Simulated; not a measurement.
# O4Na4Cu4, a composed functional: a self-consistent calculation at fixed positions

Program: an electronic-structure code (development build), plane waves with its own PAW datasets. The cell is a slab in vacuum. It was generated, and needn't be a real material.

## Input

Lengths are in Å, energies in eV and positions fractional. Keys for the starting density, mixing and convergence are left out.

```yaml
crystal:
  lattice:
    - [6.859864, 0.0, 0.0]
    - [-1.648661, 4.462885, 0.0]
    - [0.0, 0.0, 13.5132]
  atoms:
    - { symbol: O, position: [0.272421, 0.049607, 0.053581] }
    - { symbol: O, position: [0.3042, 0.547775, 0.260524] }
    - { symbol: O, position: [0.699843, 0.216613, 0.25269] }
    - { symbol: O, position: [0.705423, 0.810976, 0.068627] }
    - { symbol: Na, position: [0.684514, 0.217535, 0.089733] }
    - { symbol: Na, position: [0.328267, 0.595411, 0.08004] }
    - { symbol: Na, position: [0.323092, 0.074569, 0.250354] }
    - { symbol: Na, position: [0.657594, 0.745827, 0.252804] }
    - { symbol: Cu, position: [0.281996, 0.579594, 0.40699] }
    - { symbol: Cu, position: [0.972701, 0.402881, 0.255335] }
    - { symbol: Cu, position: [0.711043, 0.268773, 0.41417] }
    - { symbol: Cu, position: [0.978067, 0.9148, 0.068614] }
kpoints:
  mp_grid: { grid: [3, 4, 1], shift: [0.5, 0.0, 0.0] }
magnetization:
  spin_polarized: false
scf:
  occupations: { method: fermi_dirac }
  lower_state_search: "off"
hamiltonian:
  pseudopotentials: { kind: paw }
  xc: { exchange: pbe, correlation: pbe }
basis:
  ecutwfc: 420
```

## Result

- Free energy: -34711.5397 eV per cell, -2892.6283 eV per atom (its zero depends on the PAW datasets)
- Energy extrapolated to zero smearing: -34711.4068 eV per cell
- Valence electrons: 136
- k-points at the start of the run: 7
- Spin: not polarised

Electrons near each atom are the smooth valence density's integral over a sphere (radii in Å: O 0.95, Na 1.40, Cu 1.40). The spheres may overlap, only waves up to 11 Å⁻¹ are summed, and the values aren't ionic charges.

| Atom | Electrons |
|---|---|
| O 1 | 5.48 |
| O 2 | 5.55 |
| O 3 | 5.63 |
| O 4 | 5.60 |
| Na 5 | 8.56 |
| Na 6 | 8.31 |
| Na 7 | 8.34 |
| Na 8 | 8.47 |
| Cu 9 | 18.15 |
| Cu 10 | 18.76 |
| Cu 11 | 18.01 |
| Cu 12 | 18.99 |

Long-wave Fourier components of the smooth valence density, as its integral over the cell times exp(-iG·r), in electrons:

| h k l | d, Å | Re | Im |
|---|---|---|---|
| 0 0 1 | 13.513 | 10.3 | -89.2 |
| 0 0 2 | 6.757 | -2.58 | -1.32 |
| 1 0 0 | 6.435 | 5.69 | 4.95 |
| 1 0 1 | 5.810 | 17.4 | -2.59 |
| 1 0 -1 | 5.810 | 9.87 | 5.78 |
| 1 0 2 | 4.660 | 1.21 | -12.3 |
| 1 0 -2 | 4.660 | -6.60 | 10.0 |
| 0 0 3 | 4.504 | 15.7 | -31.5 |
| 0 1 0 | 4.463 | -10.7 | -8.84 |
| 1 -1 0 | 4.462 | -21.7 | 15.8 |
| 0 1 1 | 4.238 | 19.9 | 29.3 |
| 0 1 -1 | 4.238 | 39.5 | 2.05 |
| 1 -1 1 | 4.237 | 42.7 | 8.74 |
| 1 -1 -1 | 4.237 | 15.6 | -31.2 |

This state isn't known to be the ground state.
